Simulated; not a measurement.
# Se4Co4, PBE +U: a self-consistent calculation at fixed positions

Program: an electronic-structure code (development build), plane waves with its own PAW datasets. The cell is a crystal's, with a point defect. It was generated, and needn't be a real material. It carries a charge of -1 e.

## Input

Lengths are in Å, energies in eV and positions fractional. Keys for the starting density, mixing and convergence are left out.

```yaml
crystal:
  lattice:
    - [5.36416, 3.12177, -0.020545]
    - [-1.741844, 3.041733, -0.053709]
    - [1.834978, 3.006417, 5.266943]
  atoms:
    - { symbol: Se, position: [0.029623, 0.364741, 0.232702] }
    - { symbol: Se, position: [0.546531, 0.878164, 0.231322] }
    - { symbol: Se, position: [0.442742, 0.125106, 0.779135] }
    - { symbol: Co, position: [0.957227, 0.592825, 0.760573], spin: 3.0 }
    - { symbol: Co, position: [0.979753, 0.010851, 0.022365], spin: 3.0 }
    - { symbol: Co, position: [0.49754, 0.502473, 0.005173], spin: -3.0 }
    - { symbol: Se, position: [0.258544, 0.24776, 0.486284] }
    - { symbol: Co, position: [0.765077, 0.752562, 0.484754], spin: -3.0 }
kpoints:
  mp_grid: { grid: [4, 5, 4], shift: [0.5, 0.5, 0.5] }
magnetization:
  spin_polarized: true
scf:
  occupations: { method: fermi_dirac, width: 0.033 }
hamiltonian:
  pseudopotentials: { kind: paw }
  xc: pbe
  hubbard:
    sites: [{ species: Co, l: d, u_eff: 4.07 }]
    projectors: all-electron-ortho-atomic
total_charge: -1
basis:
  ecutwfc: 420
```

## Result

- Free energy: -42353.0331 eV per cell, -5294.1291 eV per atom (its zero depends on the PAW datasets)
- Energy extrapolated to zero smearing: -42353.0286 eV per cell
- Valence electrons: 133
- k-points at the start of the run: 40
- Spin: collinear
- Total spin moment of the cell: about 0.4 μB

Electrons near each atom are the smooth valence density's integral over a sphere (radii in Å: Se 1.40, Co 1.39). The spheres may overlap, only waves up to 11 Å⁻¹ are summed, and the values aren't ionic charges. The spin moments are the program's own, from other spheres that don't overlap.

| Atom | Electrons | Spin moment, μB |
|---|---|---|
| Se 1 | 15.62 | 0.01 |
| Se 2 | 15.59 | 0.00 |
| Se 3 | 15.42 | 0.05 |
| Co 4 | 16.67 | 1.80 |
| Co 5 | 17.31 | 1.43 |
| Co 6 | 17.20 | -1.38 |
| Se 7 | 15.49 | -0.03 |
| Co 8 | 16.92 | -1.60 |

Long-wave Fourier components of the smooth valence density, as the integral over the cell of the density times exp(-iG·r), in electrons:

| h k l | d, Å | Re | Im |
|---|---|---|---|
| 1 0 0 | 5.371 | 2.66 | 3.69 |
| 1 0 1 | 5.341 | 0.29 | -0.33 |
| 0 0 1 | 5.302 | 8.10 | -3.98 |
| 0 1 0 | 3.357 | -1.79 | -0.58 |
| 0 1 1 | 3.298 | 0.66 | -8.55 |
| 2 0 1 | 3.103 | 30.2 | 0.32 |
| 1 0 -1 | 3.080 | -4.13 | -1.00 |
| 1 0 2 | 3.063 | -1.71 | -2.32 |
| 1 1 1 | 3.060 | 24.4 | -4.96 |
| 1 -1 0 | 3.042 | 24.9 | 0.62 |
| 2 0 0 | 2.686 | 37.3 | 10.2 |
| 1 1 0 | 2.685 | -35.4 | -0.56 |
| 2 0 2 | 2.671 | -37.9 | -4.57 |
| 1 -1 1 | 2.665 | 34.6 | -1.94 |

This state isn't known to be the ground state.
